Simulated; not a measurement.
# O11Eu2Ta4, PBE: a self-consistent calculation at fixed positions

Program: an electronic-structure code (development build), plane waves with its own PAW datasets. The cell is a crystal's, with a point defect. It was generated, and needn't be a real material.

## Input

Lengths are in Å, energies in eV and positions fractional. Keys for the starting density, mixing and convergence are left out.

```yaml
crystal:
  lattice:
    - [7.785403, 0.170085, -0.402752]
    - [0.085043, 3.88947, 0.014228]
    - [3.487779, 0.113652, 7.731111]
  atoms:
    - { symbol: O, position: [0.891852, 0.517838, 0.20895] }
    - { symbol: O, position: [0.106096, 0.509895, 0.770343] }
    - { symbol: O, position: [0.60369, 0.522031, 0.784489] }
    - { symbol: O, position: [0.012003, 0.494104, 0.500295] }
    - { symbol: O, position: [0.49672, 0.49017, 0.495452] }
    - { symbol: O, position: [0.262966, 0.490268, 0.995353] }
    - { symbol: O, position: [0.756851, 0.510079, 0.992514] }
    - { symbol: Eu, position: [0.998022, 0.006981, 0.998155] }
    - { symbol: Eu, position: [0.496567, 0.989666, 0.989166] }
    - { symbol: O, position: [0.130336, 0.997788, 0.218543] }
    - { symbol: O, position: [0.635494, 0.008319, 0.230367] }
    - { symbol: O, position: [0.366341, 0.99771, 0.785847] }
    - { symbol: O, position: [0.857478, 0.004698, 0.77096] }
    - { symbol: Ta, position: [0.126231, 0.491506, 0.258484] }
    - { symbol: Ta, position: [0.616861, 0.496656, 0.257868] }
    - { symbol: Ta, position: [0.371793, 0.494957, 0.740629] }
    - { symbol: Ta, position: [0.881239, 0.5066, 0.740008] }
kpoints:
  mp_grid: { grid: [3, 5, 3], shift: [0.0, 0.0, 0.0] }
magnetization:
  spin_polarized: false
scf:
  occupations: { method: fermi_dirac }
  lower_state_search: "off"
hamiltonian:
  pseudopotentials: { kind: paw }
  xc: pbe
basis:
  ecutwfc: 420
```

## Result

- Free energy: -63510.1612 eV per cell, -3735.8918 eV per atom (its zero depends on the PAW datasets)
- Energy extrapolated to zero smearing: -63509.4448 eV per cell
- Valence electrons: 152
- k-points at the start of the run: 23
- Spin: not polarised

Electrons near each atom are the smooth valence density's integral over a sphere (radii in Å: O 0.95, Eu 1.40, Ta 1.40). The spheres may overlap, only waves up to 11 Å⁻¹ are summed, and the values aren't ionic charges.

| Atom | Electrons |
|---|---|
| O 1 | 5.76 |
| O 2 | 5.87 |
| O 3 | 5.80 |
| O 4 | 5.81 |
| O 5 | 5.80 |
| O 6 | 5.78 |
| O 7 | 5.78 |
| Eu 8 | 14.76 |
| Eu 9 | 14.80 |
| O 10 | 5.81 |
| O 11 | 5.81 |
| O 12 | 5.84 |
| O 13 | 5.83 |
| Ta 14 | 11.69 |
| Ta 15 | 11.78 |
| Ta 16 | 11.96 |
| Ta 17 | 12.20 |

Long-wave Fourier components of the smooth valence density, as its integral over the cell times exp(-iG·r), in electrons:

| h k l | d, Å | Re | Im |
|---|---|---|---|
| 0 0 1 | 7.901 | 35.4 | 7.16 |
| 1 0 0 | 7.259 | 3.99 | 2.27 |
| 1 0 1 | 6.691 | 3.70 | -3.22 |
| 1 0 -1 | 4.580 | -2.79 | 4.91 |
| 1 0 2 | 4.162 | -2.59 | -8.80 |
| 0 0 2 | 3.950 | -22.3 | 3.86 |
| 0 1 0 | 3.886 | -24.7 | 0.55 |
| 2 0 1 | 3.874 | -34.5 | 3.08 |
| 2 0 0 | 3.629 | 24.4 | -3.24 |
| 0 1 1 | 3.502 | 22.5 | -3.09 |
| 1 1 0 | 3.480 | -4.84 | -2.28 |
| 0 1 -1 | 3.473 | 24.7 | 5.16 |
| 1 1 1 | 3.425 | -3.45 | -1.70 |
| 1 -1 0 | 3.375 | -2.17 | -1.07 |

This state isn't known to be the ground state.
